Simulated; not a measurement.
# CaPb3, PBEsol: a self-consistent calculation at fixed positions

Program: an electronic-structure code (development build), plane waves with its own PAW datasets. The cell matches entry 5910096 of the Crystallography Open Database, at 0.979 times its volume per atom.

## Input

Lengths are in Å, energies in eV and positions fractional. Keys for the starting density, mixing and convergence are left out.

```yaml
crystal:
  lattice:
    - [4.85602177, 0.0, 0.0]
    - [0.0, 4.85602177, 0.0]
    - [0.0, 0.0, 4.85602177]
  atoms:
    - { symbol: Ca, position: [0.0, 0.0, 0.0] }
    - { symbol: Pb, position: [0.0, 0.5, 0.5] }
    - { symbol: Pb, position: [0.5, 0.0, 0.5] }
    - { symbol: Pb, position: [0.5, 0.5, 0.0] }
kpoints:
  mp_grid: { grid: [4, 4, 4], shift: [0.5, 0.5, 0.5] }
magnetization:
  spin_polarized: false
scf:
  occupations: { method: fermi_dirac }
  lower_state_search: "off"
hamiltonian:
  pseudopotentials: { kind: paw }
  xc: pbesol
basis:
  ecutwfc: 420
```

## Result

- Free energy: -37060.1242 eV per cell, -9265.0311 eV per atom (its zero depends on the PAW datasets)
- Energy extrapolated to zero smearing: -37060.0902 eV per cell
- Valence electrons: 52
- k-points at the start of the run: 4
- Spin: not polarised

Electrons near each atom are the smooth valence density's integral over a sphere (radii in Å: Ca 1.40, Pb 1.40). The spheres may overlap, only waves up to 11 Å⁻¹ are summed, and the values aren't ionic charges.

| Atom | Electrons |
|---|---|
| Ca 1 | 8.43 |
| Pb 2 | 12.04 |
| Pb 3 | 12.04 |
| Pb 4 | 12.04 |

Long-wave Fourier components of the smooth valence density, as its integral over the cell times exp(-iG·r), in electrons:

| h k l | d, Å | Re | Im |
|---|---|---|---|
| 0 0 1 | 4.856 | -3.13 | 0.00 |
| 0 1 0 | 4.856 | -3.13 | 0.00 |
| 1 0 0 | 4.856 | -3.13 | 0.00 |
| 0 1 1 | 3.434 | -2.36 | 0.00 |
| 0 1 -1 | 3.434 | -2.36 | 0.00 |
| 1 0 1 | 3.434 | -2.36 | 0.00 |
| 1 0 -1 | 3.434 | -2.36 | 0.00 |
| 1 1 0 | 3.434 | -2.36 | 0.00 |
| 1 -1 0 | 3.434 | -2.36 | 0.00 |
| 1 1 1 | 2.804 | 26.0 | 0.00 |
| 1 1 -1 | 2.804 | 26.0 | 0.00 |
| 1 -1 1 | 2.804 | 26.0 | 0.00 |
| 1 -1 -1 | 2.804 | 26.0 | 0.00 |
| 0 0 2 | 2.428 | 21.8 | 0.00 |

This state isn't known to be the ground state.
